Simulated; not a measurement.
# Pd2Br4, PBE: a self-consistent calculation at fixed positions

Program: an electronic-structure code (development build), plane waves with its own PAW datasets. The cell is a known structure type with other elements put in, at an estimated volume. It was generated, and needn't be a real material.

## Input

Lengths are in Å, energies in eV and positions fractional. Keys for the starting density, mixing and convergence are left out.

```yaml
crystal:
  lattice:
    - [2.21820806, 3.25368801, 0.0]
    - [2.21820806, -3.25368801, 0.0]
    - [0.0, 0.0, -11.82727405]
  atoms:
    - { symbol: Pd, position: [0.334, 0.666, 0.0], spin: 1, spin_axis: [0.61399, 0.35594, -0.7045] }
    - { symbol: Pd, position: [0.666, 0.334, 0.5], spin: 1, spin_axis: [0.05162, 0.5405, 0.83976] }
    - { symbol: Br, position: [0.056, 0.944, 0.868] }
    - { symbol: Br, position: [0.944, 0.056, 0.368] }
    - { symbol: Br, position: [0.389, 0.611, 0.632] }
    - { symbol: Br, position: [0.611, 0.389, 0.132] }
kpoints:
  mp_grid: { grid: [5, 5, 2], shift: [0.0, 0.0, 0.0] }
magnetization:
  noncollinear: true
  spin_orbit: false
scf:
  occupations: { method: fermi_dirac }
hamiltonian:
  pseudopotentials: { kind: paw }
  xc: pbe
basis:
  ecutwfc: 420
```

## Result

- Free energy: -25078.8723 eV per cell, -4179.8120 eV per atom (its zero depends on the PAW datasets)
- Energy extrapolated to zero smearing: -25078.7808 eV per cell
- Valence electrons: 64
- k-points at the start of the run: 18
- Spin: spinor wavefunctions, with every site's spin moment under 0.01 μB

Electrons near each atom are the smooth valence density's integral over a sphere (radii in Å: Pd 1.40, Br 1.40). The spheres may overlap, only waves up to 11 Å⁻¹ are summed, and the values aren't ionic charges.

| Atom | Electrons |
|---|---|
| Pd 1 | 17.10 |
| Pd 2 | 17.10 |
| Br 3 | 6.02 |
| Br 4 | 6.02 |
| Br 5 | 6.02 |
| Br 6 | 6.02 |

Long-wave Fourier components of the smooth valence density, as its integral over the cell times exp(-iG·r), in electrons:

| h k l | d, Å | Re | Im |
|---|---|---|---|
| 0 0 2 | 5.914 | 29.8 | 0.00 |
| 0 1 0 | 3.666 | -12.0 | 0.00 |
| 1 0 0 | 3.666 | -12.0 | 0.00 |
| 0 1 1 | 3.501 | -5.20 | 20.8 |
| 0 1 -1 | 3.501 | 5.20 | 20.8 |
| 1 0 1 | 3.501 | 5.20 | -20.8 |
| 1 0 -1 | 3.501 | -5.20 | -20.8 |
| 1 -1 0 | 3.254 | -6.04 | 0.00 |
| 1 -1 1 | 3.137 | -1.48 | 14.2 |
| 1 -1 -1 | 3.137 | 1.48 | 14.2 |
| 0 1 2 | 3.116 | -12.1 | 10.2 |
| 0 1 -2 | 3.116 | -12.1 | -10.2 |
| 1 0 2 | 3.116 | -12.1 | 10.2 |
| 1 0 -2 | 3.116 | -12.1 | -10.2 |

This state isn't known to be the ground state.
